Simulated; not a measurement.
# ZnZr, r2SCAN: a self-consistent calculation at fixed positions

Program: an electronic-structure code (development build), plane waves with its own PAW datasets. The cell matches entry 1540230 of the Crystallography Open Database, at 1.040 times its volume per atom.

## Input

Lengths are in Å, energies in eV and positions fractional. Keys for the starting density, mixing and convergence are left out.

```yaml
crystal:
  lattice:
    - [3.379312, 0.0, 0.0]
    - [0.0, 3.379312, 0.0]
    - [0.0, 0.0, 3.379312]
  atoms:
    - { symbol: Zn, position: [0.0, 0.0, 0.0] }
    - { symbol: Zr, position: [0.5, 0.5, 0.5] }
kpoints:
  mp_grid: { grid: [5, 5, 5], shift: [0.5, 0.5, 0.5] }
magnetization:
  spin_polarized: false
scf:
  occupations: { method: gaussian, width: 0.0151 }
  lower_state_search: "off"
hamiltonian:
  pseudopotentials: { kind: paw }
  xc: r2scan
basis:
  ecutwfc: 500
```

## Result

- Free energy: -7521.3223 eV per cell, -3760.6612 eV per atom (its zero depends on the PAW datasets)
- Energy extrapolated to zero smearing: -7521.3223 eV per cell
- Valence electrons: 24
- k-points at the start of the run: 10
- Spin: not polarised

Electrons near each atom are the smooth valence density's integral over a sphere (radii in Å: Zn 1.40, Zr 1.40). The spheres may overlap, only waves up to 11 Å⁻¹ are summed, and the values aren't ionic charges.

| Atom | Electrons |
|---|---|
| Zn 1 | 11.46 |
| Zr 2 | 9.83 |

Long-wave Fourier components of the smooth valence density, as its integral over the cell times exp(-iG·r), in electrons:

| h k l | d, Å | Re | Im |
|---|---|---|---|
| 0 0 1 | 3.379 | 2.35 | 0.00 |
| 0 1 0 | 3.379 | 2.35 | 0.00 |
| 1 0 0 | 3.379 | 2.35 | 0.00 |
| 0 1 1 | 2.389 | 11.6 | 0.00 |
| 0 1 -1 | 2.389 | 11.6 | 0.00 |
| 1 0 1 | 2.389 | 11.6 | 0.00 |
| 1 0 -1 | 2.389 | 11.6 | 0.00 |
| 1 1 0 | 2.389 | 11.6 | 0.00 |
| 1 -1 0 | 2.389 | 11.6 | 0.00 |
| 1 1 1 | 1.951 | 3.15 | 0.00 |
| 1 1 -1 | 1.951 | 3.15 | 0.00 |
| 1 -1 1 | 1.951 | 3.15 | 0.00 |
| 1 -1 -1 | 1.951 | 3.15 | 0.00 |
| 0 0 2 | 1.690 | 7.72 | 0.00 |

This state isn't known to be the ground state.
